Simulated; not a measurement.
# Al3GaF6, PBE: a self-consistent calculation at fixed positions

Program: an electronic-structure code (development build), plane waves with its own PAW datasets. The cell is a known structure type with other elements put in, then strained and with its atoms displaced. It was generated, and needn't be a real material.

## Input

Lengths are in Å, energies in eV and positions fractional. Keys for the starting density, mixing and convergence are left out.

```yaml
crystal:
  lattice:
    - [0.032995, 4.139136, 4.011163]
    - [3.913864, 0.026746, 4.017412]
    - [3.943997, 4.175519, -0.003387]
  atoms:
    - { symbol: Al, position: [0.755441, 0.749084, 0.752125] }
    - { symbol: Al, position: [0.236391, 0.267888, 0.250267] }
    - { symbol: Al, position: [0.989158, 0.003484, 0.996985] }
    - { symbol: Ga, position: [0.495349, 0.501781, 0.50235] }
    - { symbol: F, position: [0.287083, 0.697151, 0.711437] }
    - { symbol: F, position: [0.715791, 0.276375, 0.711889] }
    - { symbol: F, position: [0.688753, 0.302642, 0.313535] }
    - { symbol: F, position: [0.292762, 0.720191, 0.293031] }
    - { symbol: F, position: [0.700318, 0.699689, 0.29784] }
    - { symbol: F, position: [0.294521, 0.292594, 0.706568] }
kpoints:
  mp_grid: { grid: [4, 4, 4], shift: [0.0, 0.0, 0.0] }
magnetization:
  spin_polarized: false
scf:
  occupations: { method: fermi_dirac }
  lower_state_search: "off"
hamiltonian:
  pseudopotentials: { kind: paw }
  xc: pbe
basis:
  ecutwfc: 420
```

## Result

- Free energy: -10238.4547 eV per cell, -1023.8455 eV per atom (its zero depends on the PAW datasets)
- Energy extrapolated to zero smearing: -10238.4541 eV per cell
- Valence electrons: 64
- k-points at the start of the run: 36
- Spin: not polarised

Electrons near each atom are the smooth valence density's integral over a sphere (radii in Å: Al 1.40, Ga 1.40, F 0.96). The spheres may overlap, only waves up to 11 Å⁻¹ are summed, and the values aren't ionic charges.

| Atom | Electrons |
|---|---|
| Al 1 | 1.53 |
| Al 2 | 1.53 |
| Al 3 | 1.68 |
| Ga 4 | 18.73 |
| F 5 | 6.93 |
| F 6 | 6.78 |
| F 7 | 7.00 |
| F 8 | 6.82 |
| F 9 | 6.90 |
| F 10 | 6.87 |

Long-wave Fourier components of the smooth valence density, as its integral over the cell times exp(-iG·r), in electrons:

| h k l | d, Å | Re | Im |
|---|---|---|---|
| 0 0 1 | 4.669 | -20.1 | 0.55 |
| 1 1 1 | 4.665 | -21.4 | 0.05 |
| 0 1 0 | 4.623 | -19.5 | -0.01 |
| 1 0 0 | 4.614 | -19.8 | -0.49 |
| 1 0 1 | 4.144 | 23.1 | 0.66 |
| 1 1 0 | 4.016 | 23.5 | 0.62 |
| 0 1 1 | 3.912 | 23.9 | 0.65 |
| 0 1 -1 | 2.887 | 1.93 | 0.26 |
| 2 1 1 | 2.880 | 2.72 | 1.27 |
| 1 1 2 | 2.867 | 3.25 | 1.13 |
| 1 -1 0 | 2.823 | 2.16 | 0.05 |
| 1 2 1 | 2.803 | 3.11 | -0.75 |
| 1 0 -1 | 2.801 | 2.97 | -1.28 |
| 1 0 2 | 2.490 | -7.23 | -0.10 |

This state isn't known to be the ground state.
